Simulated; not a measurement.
# Ta4B2, PBE: a self-consistent calculation at fixed positions

Program: an electronic-structure code (development build), plane waves with its own PAW datasets. The cell is disordered. It was generated, and needn't be a real material.

## Input

Lengths are in Å, energies in eV and positions fractional. Keys for the starting density, mixing and convergence are left out.

```yaml
crystal:
  lattice:
    - [4.622617, 0.411307, -0.12251]
    - [0.436682, 4.419298, 0.290756]
    - [0.400426, -0.313778, 4.170989]
  atoms:
    - { symbol: Ta, position: [0.373329, 0.884841, 0.876356] }
    - { symbol: Ta, position: [0.209375, 0.248461, 0.388511] }
    - { symbol: Ta, position: [0.906799, 0.801342, 0.26083] }
    - { symbol: Ta, position: [0.675347, 0.330877, 0.998884] }
    - { symbol: B, position: [0.479336, 0.607286, 0.432159] }
    - { symbol: B, position: [0.014815, 0.571169, 0.780006] }
kpoints:
  mp_grid: { grid: [4, 4, 4], shift: [0.5, 0.5, 0.5] }
magnetization:
  spin_polarized: false
scf:
  occupations: { method: fermi_dirac }
  lower_state_search: "off"
hamiltonian:
  pseudopotentials: { kind: paw }
  xc: pbe
basis:
  ecutwfc: 420
```

## Result

- Free energy: -40037.4165 eV per cell, -6672.9028 eV per atom (its zero depends on the PAW datasets)
- Energy extrapolated to zero smearing: -40037.3475 eV per cell
- Valence electrons: 58
- k-points at the start of the run: 32
- Spin: not polarised

Electrons near each atom are the smooth valence density's integral over a sphere (radii in Å: Ta 1.40, B 1.15). The spheres may overlap, only waves up to 11 Å⁻¹ are summed, and the values aren't ionic charges.

| Atom | Electrons |
|---|---|
| Ta 1 | 11.68 |
| Ta 2 | 11.72 |
| Ta 3 | 11.66 |
| Ta 4 | 11.66 |
| B 5 | 3.01 |
| B 6 | 2.98 |

Long-wave Fourier components of the smooth valence density, as the integral over the cell of the density times exp(-iG·r), in electrons:

| h k l | d, Å | Re | Im |
|---|---|---|---|
| 1 0 0 | 4.554 | -0.61 | -2.73 |
| 0 1 0 | 4.374 | 1.89 | -0.21 |
| 0 0 1 | 4.194 | 6.51 | -7.33 |
| 1 1 0 | 3.493 | -2.20 | -2.65 |
| 1 0 1 | 3.187 | -3.63 | -0.48 |
| 0 1 -1 | 3.045 | 2.33 | 0.83 |
| 0 1 1 | 3.010 | -0.40 | 1.94 |
| 1 0 -1 | 2.992 | -9.22 | 15.2 |
| 1 -1 0 | 2.899 | 0.97 | -7.64 |
| 1 1 1 | 2.737 | 16.9 | 0.60 |
| 1 1 -1 | 2.634 | 0.96 | -6.16 |
| 1 -1 1 | 2.440 | -12.4 | -17.5 |
| 1 -1 -1 | 2.333 | -8.76 | 5.39 |
| 2 0 0 | 2.277 | -3.21 | 2.82 |

This state isn't known to be the ground state.
